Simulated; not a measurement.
# TmInNi4, r2SCAN +U: a self-consistent calculation at fixed positions

Program: an electronic-structure code (development build), plane waves with its own PAW datasets. The cell matches entry 7222521 of the Crystallography Open Database, at 0.997 times its volume per atom.

## Input

Lengths are in Å, energies in eV and positions fractional. Keys for the starting density, mixing and convergence are left out.

```yaml
crystal:
  lattice:
    - [0.0, 3.49290781, 3.49290781]
    - [3.49290781, 0.0, 3.49290781]
    - [3.49290781, 3.49290781, 0.0]
  atoms:
    - { symbol: Tm, position: [0.75, 0.75, 0.75] }
    - { symbol: In, position: [0.0, 0.0, 0.0] }
    - { symbol: Ni, position: [0.37437, 0.37437, 0.37437] }
    - { symbol: Ni, position: [0.87689, 0.37437, 0.37437] }
    - { symbol: Ni, position: [0.37437, 0.37437, 0.87689] }
    - { symbol: Ni, position: [0.37437, 0.87689, 0.37437] }
kpoints:
  mp_grid: { grid: [5, 5, 5], shift: [0.0, 0.0, 0.0] }
magnetization:
  spin_polarized: true
scf:
  occupations: { method: gaussian, width: 0.1246 }
hamiltonian:
  pseudopotentials: { kind: paw }
  xc: r2scan
  hubbard:
    projectors: all-electron-ortho-atomic
    sites:
      - { species: Ni, l: d, u_eff: 1.96 }
      - { species: Tm, l: f, u_eff: 7.23 }
basis:
  ecutwfc: 500
```

## Result

- Free energy: -41913.8679 eV per cell, -6985.6447 eV per atom (its zero depends on the PAW datasets)
- Energy extrapolated to zero smearing: -41913.8599 eV per cell
- Valence electrons: 108
- k-points at the start of the run: 63 (the crystal's symmetry wasn't imposed)
- Spin: collinear
- Total spin moment of the cell: about 1.8 μB

Electrons near each atom are the smooth valence density's integral over a sphere (radii in Å: Tm 1.40, In 1.40, Ni 1.38). The spheres may overlap, only waves up to 11 Å⁻¹ are summed, and the values aren't ionic charges. The spin moments are the program's own, from other spheres that don't overlap.

| Atom | Electrons | Spin moment, μB |
|---|---|---|
| Tm 1 | 20.72 | 2.06 |
| In 2 | 11.43 | 0.01 |
| Ni 3 | 17.90 | -0.12 |
| Ni 4 | 17.90 | -0.12 |
| Ni 5 | 17.90 | -0.12 |
| Ni 6 | 17.90 | -0.12 |

Long-wave Fourier components of the smooth valence density, as its integral over the cell times exp(-iG·r), in electrons:

| h k l | d, Å | Re | Im |
|---|---|---|---|
| 0 0 1 | 4.033 | -12.1 | -3.92 |
| 0 1 0 | 4.033 | -12.1 | -3.92 |
| 1 0 0 | 4.033 | -12.1 | -3.92 |
| 1 1 1 | 4.033 | -12.1 | 3.92 |
| 0 1 1 | 3.493 | -8.82 | 0.00 |
| 1 0 1 | 3.493 | -8.81 | 0.00 |
| 1 1 0 | 3.493 | -8.82 | 0.00 |
| 0 1 -1 | 2.470 | 19.9 | 0.00 |
| 1 0 -1 | 2.470 | 19.9 | 0.00 |
| 1 1 2 | 2.470 | 19.9 | 0.00 |
| 1 2 1 | 2.470 | 19.9 | 0.00 |
| 1 -1 0 | 2.470 | 19.9 | 0.00 |
| 2 1 1 | 2.470 | 19.9 | 0.00 |
| 0 1 2 | 2.106 | 20.7 | -27.4 |

This state isn't known to be the ground state. An open f shell has many self-consistent states, and a run often ends in a higher one.
